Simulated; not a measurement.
# Si4S4Zr4, PBE: a self-consistent calculation at fixed positions

Program: an electronic-structure code (development build), plane waves with its own PAW datasets. The cell is strained, with displaced atoms. It was generated, and needn't be a real material.

## Input

Lengths are in Å, energies in eV and positions fractional. Keys for the starting density, mixing and convergence are left out.

```yaml
crystal:
  lattice:
    - [7.151307, -0.094643, -0.038139]
    - [-0.047322, 3.653279, -0.054055]
    - [-0.04335, -0.122881, 7.998592]
  atoms:
    - { symbol: Si, position: [0.995688, 0.997627, 0.996076] }
    - { symbol: Si, position: [0.492153, 0.997915, 0.004101] }
    - { symbol: Si, position: [0.250403, 0.50943, 0.00079] }
    - { symbol: Si, position: [0.747891, 0.509092, 0.997252] }
    - { symbol: S, position: [0.999351, 0.498811, 0.61475] }
    - { symbol: S, position: [0.502168, 0.494338, 0.628101] }
    - { symbol: S, position: [0.255207, 0.009439, 0.381518] }
    - { symbol: S, position: [0.75443, 0.99426, 0.38194] }
    - { symbol: Zr, position: [0.995539, 0.498184, 0.268624] }
    - { symbol: Zr, position: [0.496746, 0.503478, 0.274722] }
    - { symbol: Zr, position: [0.249246, 0.999975, 0.723873] }
    - { symbol: Zr, position: [0.754872, 0.006371, 0.726031] }
kpoints:
  mp_grid: { grid: [3, 5, 3], shift: [0.0, 0.0, 0.5] }
magnetization:
  spin_polarized: false
scf:
  occupations: { method: fermi_dirac }
  lower_state_search: "off"
hamiltonian:
  pseudopotentials: { kind: paw }
  xc: pbe
basis:
  ecutwfc: 420
```

## Result

- Free energy: -22901.2640 eV per cell, -1908.4387 eV per atom (its zero depends on the PAW datasets)
- Energy extrapolated to zero smearing: -22901.2127 eV per cell
- Valence electrons: 88
- k-points at the start of the run: 23
- Spin: not polarised

Electrons near each atom are the smooth valence density's integral over a sphere (radii in Å: Si 1.40, S 1.32, Zr 1.40). The spheres may overlap, only waves up to 11 Å⁻¹ are summed, and the values aren't ionic charges.

| Atom | Electrons |
|---|---|
| Si 1 | 3.54 |
| Si 2 | 3.52 |
| Si 3 | 3.54 |
| Si 4 | 3.52 |
| S 5 | 5.46 |
| S 6 | 5.46 |
| S 7 | 5.46 |
| S 8 | 5.46 |
| Zr 9 | 10.04 |
| Zr 10 | 10.04 |
| Zr 11 | 10.04 |
| Zr 12 | 10.06 |

Long-wave Fourier components of the smooth valence density, as its integral over the cell times exp(-iG·r), in electrons:

| h k l | d, Å | Re | Im |
|---|---|---|---|
| 0 0 1 | 7.995 | -8.29 | 0.12 |
| 1 0 0 | 7.149 | 0.30 | 0.10 |
| 1 0 -1 | 5.360 | 0.10 | -0.15 |
| 1 0 1 | 5.300 | -0.06 | 0.15 |
| 0 0 2 | 3.998 | -20.9 | -0.59 |
| 0 1 0 | 3.651 | 0.00 | -0.20 |
| 2 0 0 | 3.575 | 0.00 | 1.65 |
| 1 0 -2 | 3.506 | 0.35 | 0.29 |
| 1 0 2 | 3.473 | -0.04 | -0.54 |
| 0 1 -1 | 3.360 | -0.75 | -17.4 |
| 1 -1 0 | 3.287 | 0.26 | -0.01 |
| 0 1 1 | 3.284 | 0.02 | 17.8 |
| 2 0 -1 | 3.277 | -0.25 | 17.3 |
| 2 0 1 | 3.250 | 0.93 | -17.5 |

This state isn't known to be the ground state.
